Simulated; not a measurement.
# CdZn4As3, r2SCAN: a self-consistent calculation at fixed positions

Program: an electronic-structure code (development build), plane waves with its own PAW datasets. The cell is a known structure type with other elements put in, at an estimated volume. It was generated, and needn't be a real material.

## Input

Lengths are in Å, energies in eV and positions fractional. Keys for the starting density, mixing and convergence are left out.

```yaml
crystal:
  lattice:
    - [3.94278, 0.0, 0.0]
    - [0.0, 3.94278, 0.0]
    - [0.0, 0.0, 9.973707]
  atoms:
    - { symbol: Cd, position: [0.0, 0.0, 0.5] }
    - { symbol: Zn, position: [0.0, 0.5, 0.15487] }
    - { symbol: Zn, position: [0.5, 0.0, 0.15487] }
    - { symbol: Zn, position: [0.0, 0.5, 0.84513] }
    - { symbol: Zn, position: [0.5, 0.0, 0.84513] }
    - { symbol: As, position: [0.5, 0.5, 0.28373] }
    - { symbol: As, position: [0.5, 0.5, 0.71627] }
    - { symbol: As, position: [0.0, 0.0, 0.0] }
kpoints:
  mp_grid: { grid: [5, 5, 2], shift: [0.5, 0.5, 0.5] }
magnetization:
  spin_polarized: false
scf:
  occupations: { method: gaussian, width: 0.0125 }
  lower_state_search: "off"
hamiltonian:
  pseudopotentials: { kind: paw }
  xc: r2scan
basis:
  ecutwfc: 500
```

## Result

- Free energy: -36164.1826 eV per cell, -4520.5228 eV per atom (its zero depends on the PAW datasets)
- Energy extrapolated to zero smearing: -36164.1823 eV per cell
- Valence electrons: 113
- k-points at the start of the run: 6
- Spin: not polarised

Electrons near each atom are the smooth valence density's integral over a sphere (radii in Å: Cd 1.40, Zn 1.40, As 1.40). The spheres may overlap, only waves up to 11 Å⁻¹ are summed, and the values aren't ionic charges.

| Atom | Electrons |
|---|---|
| Cd 1 | 18.50 |
| Zn 2 | 11.59 |
| Zn 3 | 11.59 |
| Zn 4 | 11.59 |
| Zn 5 | 11.59 |
| As 6 | 14.29 |
| As 7 | 14.29 |
| As 8 | 14.56 |

Long-wave Fourier components of the smooth valence density, as its integral over the cell times exp(-iG·r), in electrons:

| h k l | d, Å | Re | Im |
|---|---|---|---|
| 0 0 1 | 9.974 | 15.0 | 0.00 |
| 0 0 2 | 4.987 | -8.72 | 0.00 |
| 0 1 0 | 3.943 | 3.79 | 0.00 |
| 1 0 0 | 3.943 | 3.79 | 0.00 |
| 0 1 1 | 3.667 | 1.02 | 0.00 |
| 0 1 -1 | 3.667 | 1.02 | 0.00 |
| 1 0 1 | 3.667 | 1.02 | 0.00 |
| 1 0 -1 | 3.667 | 1.02 | 0.00 |
| 0 0 3 | 3.325 | -25.5 | 0.00 |
| 0 1 2 | 3.093 | 42.9 | 0.00 |
| 0 1 -2 | 3.093 | 42.9 | 0.00 |
| 1 0 2 | 3.093 | 42.9 | 0.00 |
| 1 0 -2 | 3.093 | 42.9 | 0.00 |
| 1 1 0 | 2.788 | 9.25 | 0.00 |

This state isn't known to be the ground state.
